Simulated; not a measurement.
# I2O4Sr2Bi2, PBE: a self-consistent calculation at fixed positions

Program: an electronic-structure code (development build), plane waves with its own PAW datasets. The cell matches entry 1533335 of the Crystallography Open Database, at 0.973 times its volume per atom.

## Input

Lengths are in Å, energies in eV and positions fractional. Keys for the starting density, mixing and convergence are left out.

```yaml
crystal:
  lattice:
    - [5.819492, 0.0, 0.0]
    - [2.909746, -6.706345, 0.0]
    - [0.0, 0.0, -5.684715]
  atoms:
    - { symbol: I, position: [0.7445, 0.511, 0.75] }
    - { symbol: I, position: [0.2555, 0.489, 0.25] }
    - { symbol: O, position: [0.247, 0.0, 0.0] }
    - { symbol: O, position: [0.753, 0.0, 0.5] }
    - { symbol: O, position: [0.753, 0.0, 0.0] }
    - { symbol: O, position: [0.247, 0.0, 0.5] }
    - { symbol: Sr, position: [0.405, 0.19, 0.75] }
    - { symbol: Sr, position: [0.595, 0.81, 0.25] }
    - { symbol: Bi, position: [0.0739, 0.8522, 0.75] }
    - { symbol: Bi, position: [0.9261, 0.1478, 0.25] }
kpoints:
  mp_grid: { grid: [4, 3, 3], shift: [0.5, 0.0, 0.0] }
magnetization:
  spin_polarized: false
scf:
  occupations: { method: fermi_dirac, width: 0.0838 }
  lower_state_search: "off"
hamiltonian:
  pseudopotentials: { kind: paw }
  xc: pbe
basis:
  ecutwfc: 420
```

## Result

- Free energy: -49185.1870 eV per cell, -4918.5187 eV per atom (its zero depends on the PAW datasets)
- Energy extrapolated to zero smearing: -49185.1870 eV per cell
- Valence electrons: 108
- k-points at the start of the run: 12
- Spin: not polarised

Electrons near each atom are the smooth valence density's integral over a sphere (radii in Å: I 1.40, O 0.95, Sr 1.40, Bi 1.40). The spheres may overlap, only waves up to 11 Å⁻¹ are summed, and the values aren't ionic charges.

| Atom | Electrons |
|---|---|
| I 1 | 15.16 |
| I 2 | 15.16 |
| O 3 | 5.67 |
| O 4 | 5.67 |
| O 5 | 5.67 |
| O 6 | 5.67 |
| Sr 7 | 8.16 |
| Sr 8 | 8.16 |
| Bi 9 | 12.74 |
| Bi 10 | 12.74 |

Long-wave Fourier components of the smooth valence density, as its integral over the cell times exp(-iG·r), in electrons:

| h k l | d, Å | Re | Im |
|---|---|---|---|
| 0 1 0 | 6.706 | 14.2 | 0.00 |
| 1 0 0 | 5.339 | 8.06 | 0.00 |
| 1 1 0 | 5.339 | 8.06 | 0.00 |
| 0 1 1 | 4.336 | -6.52 | 0.00 |
| 0 1 -1 | 4.336 | 6.52 | 0.00 |
| 1 0 1 | 3.892 | -8.94 | 0.00 |
| 1 0 -1 | 3.892 | 8.94 | 0.00 |
| 1 1 1 | 3.892 | 8.94 | 0.00 |
| 1 1 -1 | 3.892 | -8.94 | 0.00 |
| 1 -1 0 | 3.545 | 8.21 | 0.00 |
| 1 2 0 | 3.545 | 8.21 | 0.00 |
| 0 2 0 | 3.353 | 28.6 | 0.00 |
| 1 2 1 | 3.008 | -45.0 | 0.00 |
| 1 2 -1 | 3.008 | 45.0 | 0.00 |

This state isn't known to be the ground state.
